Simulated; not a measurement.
# S4O8, PBE: a self-consistent calculation at fixed positions

Program: an electronic-structure code (development build), plane waves with its own PAW datasets. The cell is a slab in vacuum. It was generated, and needn't be a real material.

## Input

Lengths are in Å, energies in eV and positions fractional. Keys for the starting density, mixing and convergence are left out.

```yaml
crystal:
  lattice:
    - [4.257637, 0.0, 0.0]
    - [0.279988, -4.311449, 0.0]
    - [0.0, 0.0, 21.23668]
  atoms:
    - { symbol: S, position: [0.016202, 0.003136, 0.124295] }
    - { symbol: S, position: [0.065583, 0.017624, 0.406531] }
    - { symbol: S, position: [0.53295, 0.505009, 0.266034] }
    - { symbol: S, position: [0.580359, 0.513506, 0.549657] }
    - { symbol: O, position: [0.275794, 0.965645, 0.083926] }
    - { symbol: O, position: [0.333574, 0.9718, 0.365735] }
    - { symbol: O, position: [0.984572, 0.274173, 0.160804] }
    - { symbol: O, position: [0.045192, 0.271731, 0.447601] }
    - { symbol: O, position: [0.767751, 0.459294, 0.020583] }
    - { symbol: O, position: [0.82625, 0.483725, 0.305894] }
    - { symbol: O, position: [0.512371, 0.78513, 0.224471] }
    - { symbol: O, position: [0.554222, 0.77666, 0.509797] }
kpoints:
  mp_grid: { grid: [4, 4, 1], shift: [0.5, 0.0, 0.0] }
magnetization:
  spin_polarized: false
scf:
  occupations: { method: fermi_dirac }
  lower_state_search: "off"
hamiltonian:
  pseudopotentials: { kind: paw }
  xc: pbe
basis:
  ecutwfc: 420
```

## Result

- Free energy: -8131.7335 eV per cell, -677.6445 eV per atom (its zero depends on the PAW datasets)
- Energy extrapolated to zero smearing: -8131.4670 eV per cell
- Valence electrons: 72
- k-points at the start of the run: 8
- Spin: not polarised

Electrons near each atom are the smooth valence density's integral over a sphere (radii in Å: S 1.32, O 0.95). The spheres may overlap, only waves up to 11 Å⁻¹ are summed, and the values aren't ionic charges.

| Atom | Electrons |
|---|---|
| S 1 | 8.18 |
| S 2 | 8.02 |
| S 3 | 7.13 |
| S 4 | 6.36 |
| O 5 | 5.90 |
| O 6 | 5.87 |
| O 7 | 5.93 |
| O 8 | 5.93 |
| O 9 | 5.07 |
| O 10 | 5.76 |
| O 11 | 5.76 |
| O 12 | 5.85 |

Long-wave Fourier components of the smooth valence density, as its integral over the cell times exp(-iG·r), in electrons:

| h k l | d, Å | Re | Im |
|---|---|---|---|
| 0 0 1 | 21.237 | -9.21 | -37.8 |
| 0 0 2 | 10.618 | 7.07 | -3.69 |
| 0 0 3 | 7.079 | -6.20 | -7.24 |
| 0 0 4 | 5.309 | 3.16 | -5.31 |
| 0 1 0 | 4.311 | 0.46 | 0.07 |
| 1 0 0 | 4.249 | -0.18 | 1.97 |
| 0 0 5 | 4.247 | -3.03 | 0.02 |
| 0 1 1 | 4.225 | -0.03 | -5.96 |
| 0 1 -1 | 4.225 | 1.89 | 0.38 |
| 1 0 1 | 4.166 | 4.37 | -1.91 |
| 1 0 -1 | 4.166 | 7.40 | 4.04 |
| 0 1 2 | 3.995 | 3.71 | -2.35 |
| 0 1 -2 | 3.995 | 1.23 | -1.57 |
| 1 0 2 | 3.945 | 4.02 | 0.27 |

This state isn't known to be the ground state.
